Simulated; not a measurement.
# Ir2S4La4, r2SCAN +U: a self-consistent calculation at fixed positions

Program: an electronic-structure code (development build), plane waves with its own PAW datasets. The cell is a known structure type with other elements put in, then strained and with its atoms displaced. It was generated, and needn't be a real material.

## Input

Lengths are in Å, energies in eV and positions fractional. Keys for the starting density, mixing and convergence are left out.

```yaml
crystal:
  lattice:
    - [-0.112154, 0.068109, 6.139416]
    - [6.728549, -0.02011, -0.125821]
    - [3.402023, 6.201414, -3.062978]
  atoms:
    - { symbol: Ir, position: [0.250972, 0.999979, 0.014689] }
    - { symbol: Ir, position: [0.738141, 0.994637, 0.975068] }
    - { symbol: S, position: [0.915712, 0.29764, 0.783484] }
    - { symbol: S, position: [0.106408, 0.707844, 0.203391] }
    - { symbol: S, position: [0.602723, 0.101233, 0.219922] }
    - { symbol: S, position: [0.395637, 0.900922, 0.792614] }
    - { symbol: La, position: [0.152505, 0.205108, 0.300361] }
    - { symbol: La, position: [0.849727, 0.804698, 0.713198] }
    - { symbol: La, position: [0.36537, 0.490002, 0.709129] }
    - { symbol: La, position: [0.654259, 0.507021, 0.312979] }
kpoints:
  mp_grid: { grid: [3, 3, 3], shift: [0.0, 0.5, 0.5] }
magnetization:
  spin_polarized: true
scf:
  occupations: { method: fermi_dirac, width: 0.0455 }
hamiltonian:
  pseudopotentials: { kind: paw }
  xc: r2scan
  hubbard:
    projectors: all-electron-ortho-atomic
    sites: [{ species: Ir, l: d, u_eff: 3.08 }]
    double_counting: amf
basis:
  ecutwfc: 500
```

## Result

- Free energy: -52589.7022 eV per cell, -5258.9702 eV per atom (its zero depends on the PAW datasets)
- Energy extrapolated to zero smearing: -52589.6797 eV per cell
- Valence electrons: 102
- k-points at the start of the run: 14
- Spin: collinear
- Total spin moment of the cell: about -0.5 μB

Electrons near each atom are the smooth valence density's integral over a sphere (radii in Å: Ir 1.40, S 1.32, La 1.40). The spheres may overlap, only waves up to 11 Å⁻¹ are summed, and the values aren't ionic charges. The spin moments are the program's own, from other spheres that don't overlap.

| Atom | Electrons | Spin moment, μB |
|---|---|---|
| Ir 1 | 16.18 | 0.24 |
| Ir 2 | 16.09 | 0.23 |
| S 3 | 5.47 | 0.03 |
| S 4 | 5.53 | 0.02 |
| S 5 | 5.37 | 0.01 |
| S 6 | 5.51 | 0.01 |
| La 7 | 8.16 | -0.10 |
| La 8 | 8.19 | -0.10 |
| La 9 | 8.18 | -0.13 |
| La 10 | 8.19 | -0.11 |

Long-wave Fourier components of the smooth valence density, as its integral over the cell times exp(-iG·r), in electrons:

| h k l | d, Å | Re | Im |
|---|---|---|---|
| 0 0 1 | 6.244 | 24.5 | 1.54 |
| 0 1 0 | 5.934 | 23.4 | 0.20 |
| 0 1 1 | 5.908 | 23.6 | 2.66 |
| 1 0 0 | 5.555 | -1.47 | -0.05 |
| 1 0 -1 | 5.459 | 3.42 | -0.83 |
| 1 -1 -1 | 4.618 | 3.66 | -1.01 |
| 1 1 0 | 4.452 | -1.64 | -0.36 |
| 1 -1 0 | 3.749 | 4.39 | -0.07 |
| 1 -1 -2 | 3.678 | 0.94 | -2.11 |
| 1 1 1 | 3.646 | -7.84 | 0.87 |
| 1 1 -1 | 3.603 | 4.87 | 0.68 |
| 0 1 -1 | 3.548 | 32.5 | 0.55 |
| 0 1 2 | 3.531 | 30.1 | 1.42 |
| 1 0 1 | 3.481 | -3.34 | -1.00 |

This state isn't known to be the ground state.
